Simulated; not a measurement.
# OsBi2, HSE06: a self-consistent calculation at fixed positions

Program: an electronic-structure code (development build), plane waves with its own PAW datasets. The cell is a known structure type with other elements put in, then strained and with its atoms displaced. It was generated, and needn't be a real material.

## Input

Lengths are in Å, energies in eV and positions fractional. Keys for the starting density, mixing and convergence are left out.

```yaml
crystal:
  lattice:
    - [0.009908, 3.267224, -0.001557]
    - [3.260571, 0.009908, -0.007936]
    - [1.650561, 1.641571, -6.306506]
  atoms:
    - { symbol: Os, position: [0.997071, 0.009657, 0.996315] }
    - { symbol: Bi, position: [0.356311, 0.362426, 0.273576] }
    - { symbol: Bi, position: [0.636082, 0.625615, 0.720106] }
kpoints:
  mp_grid: { grid: [4, 4, 2], shift: [0, 0, 0] }
magnetization:
  spin_polarized: false
scf:
  occupations: { method: fermi_dirac }
hamiltonian:
  pseudopotentials: { kind: paw }
  xc: hse06
basis:
  ecutwfc: 420
```

## Result

The hybrid ran on the mesh above. Its free energy and density were then corrected to a 6×6×3 mesh, by adding the change that a PBE run showed between the two meshes.

- Free energy: -36185.1018 eV per cell, -12061.7006 eV per atom (its zero depends on the PAW datasets)
- Valence electrons: 46
- k-points at the start of the run: 20
- Spin: not polarised

Electrons near each atom are the smooth valence density's integral over a sphere (radii in Å: Os 1.40, Bi 1.40). The spheres may overlap, only waves up to 11 Å⁻¹ are summed, and the values aren't ionic charges.

| Atom | Electrons |
|---|---|
| Os 1 | 14.79 |
| Bi 2 | 12.91 |
| Bi 3 | 12.92 |

Long-wave Fourier components of the smooth valence density, as its integral over the cell times exp(-iG·r), in electrons:

| h k l | d, Å | Re | Im |
|---|---|---|---|
| 0 0 1 | 6.302 | 9.73 | 0.24 |
| 1 0 1 | 3.163 | -1.22 | -0.08 |
| 1 0 0 | 3.162 | -0.98 | -0.08 |
| 0 1 1 | 3.160 | -0.55 | -0.95 |
| 0 1 0 | 3.153 | -1.63 | -1.01 |
| 0 0 2 | 3.151 | -6.15 | -0.18 |
| 0 1 2 | 2.582 | 19.2 | 0.78 |
| 1 0 2 | 2.580 | 18.8 | 1.21 |
| 1 0 -1 | 2.578 | 19.0 | 0.01 |
| 0 1 -1 | 2.570 | 18.5 | -0.45 |
| 1 1 1 | 2.315 | 17.8 | 0.78 |
| 1 -1 0 | 2.301 | 17.7 | 0.38 |
| 1 1 2 | 2.176 | 3.79 | -0.19 |
| 1 1 0 | 2.170 | 4.42 | -0.34 |

This state isn't known to be the ground state.
